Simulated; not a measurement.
# C2BH5, PBE: a self-consistent calculation at fixed positions

Program: an electronic-structure code (development build), plane waves with its own PAW datasets. The system is an isolated atom, molecule or cluster in a periodic box.

## Input

Lengths are in Å, energies in eV and positions fractional. Keys for the starting density, mixing and convergence are left out.

```yaml
crystal:
  lattice:
    - [13.291917, 0.0, 0.0]
    - [0.0, 12.862428, 0.0]
    - [0.0, 0.0, 15.305777]
  atoms:
    - { symbol: C, position: [0.514530021, 0.488965298, 0.593427471] }
    - { symbol: B, position: [0.488098162, 0.497674676, 0.503011947] }
    - { symbol: C, position: [0.459483764, 0.499144302, 0.404473606] }
    - { symbol: H, position: [0.469084734, 0.531512762, 0.638037308] }
    - { symbol: H, position: [0.583196303, 0.45399023, 0.609867816] }
    - { symbol: H, position: [0.417356248, 0.569278823, 0.391610395] }
    - { symbol: H, position: [0.416803697, 0.430721177, 0.386855596] }
    - { symbol: H, position: [0.528407726, 0.50531624, 0.361962692] }
kpoints:
  mp_grid: { grid: [1, 1, 1], shift: [0.0, 0.0, 0.0] }
magnetization:
  spin_polarized: false
scf:
  occupations: { method: fermi_dirac }
  lower_state_search: "off"
hamiltonian:
  pseudopotentials: { kind: paw }
  xc: pbe
basis:
  ecutwfc: 420
```

## Result

- Free energy: -736.2659 eV per cell, -92.0332 eV per atom (its zero depends on the PAW datasets)
- Energy extrapolated to zero smearing: -736.2659 eV per cell
- Valence electrons: 16
- k-points at the start of the run: 1
- Spin: not polarised

Electrons near each atom are the smooth valence density's integral over a sphere (radii in Å: C 1.06, B 1.15, H 0.66). The spheres may overlap, only waves up to 11 Å⁻¹ are summed, and the values aren't ionic charges.

| Atom | Electrons |
|---|---|
| C 1 | 4.46 |
| B 2 | 3.29 |
| C 3 | 4.58 |
| H 4 | 0.88 |
| H 5 | 0.90 |
| H 6 | 0.87 |
| H 7 | 0.87 |
| H 8 | 0.81 |

Long-wave Fourier components of the smooth valence density, as its integral over the cell times exp(-iG·r), in electrons:

| h k l | d, Å | Re | Im |
|---|---|---|---|
| 0 0 1 | 15.306 | -12.9 | -0.47 |
| 1 0 0 | 13.292 | -15.0 | -1.30 |
| 0 1 0 | 12.862 | -15.2 | -0.41 |
| 1 0 1 | 10.036 | 10.8 | 1.38 |
| 1 0 -1 | 10.036 | 13.5 | 0.71 |
| 0 1 1 | 9.847 | 12.5 | 0.77 |
| 0 1 -1 | 9.847 | 12.1 | -0.08 |
| 1 1 0 | 9.243 | 14.4 | 1.57 |
| 1 -1 0 | 9.243 | 14.2 | 0.84 |
| 1 1 1 | 7.912 | -10.6 | -1.48 |
| 1 1 -1 | 7.912 | -12.8 | -1.09 |
| 1 -1 1 | 7.912 | -10.1 | -1.06 |
| 1 -1 -1 | 7.912 | -13.0 | -0.25 |
| 0 0 2 | 7.653 | 5.63 | 0.62 |

This state isn't known to be the ground state.
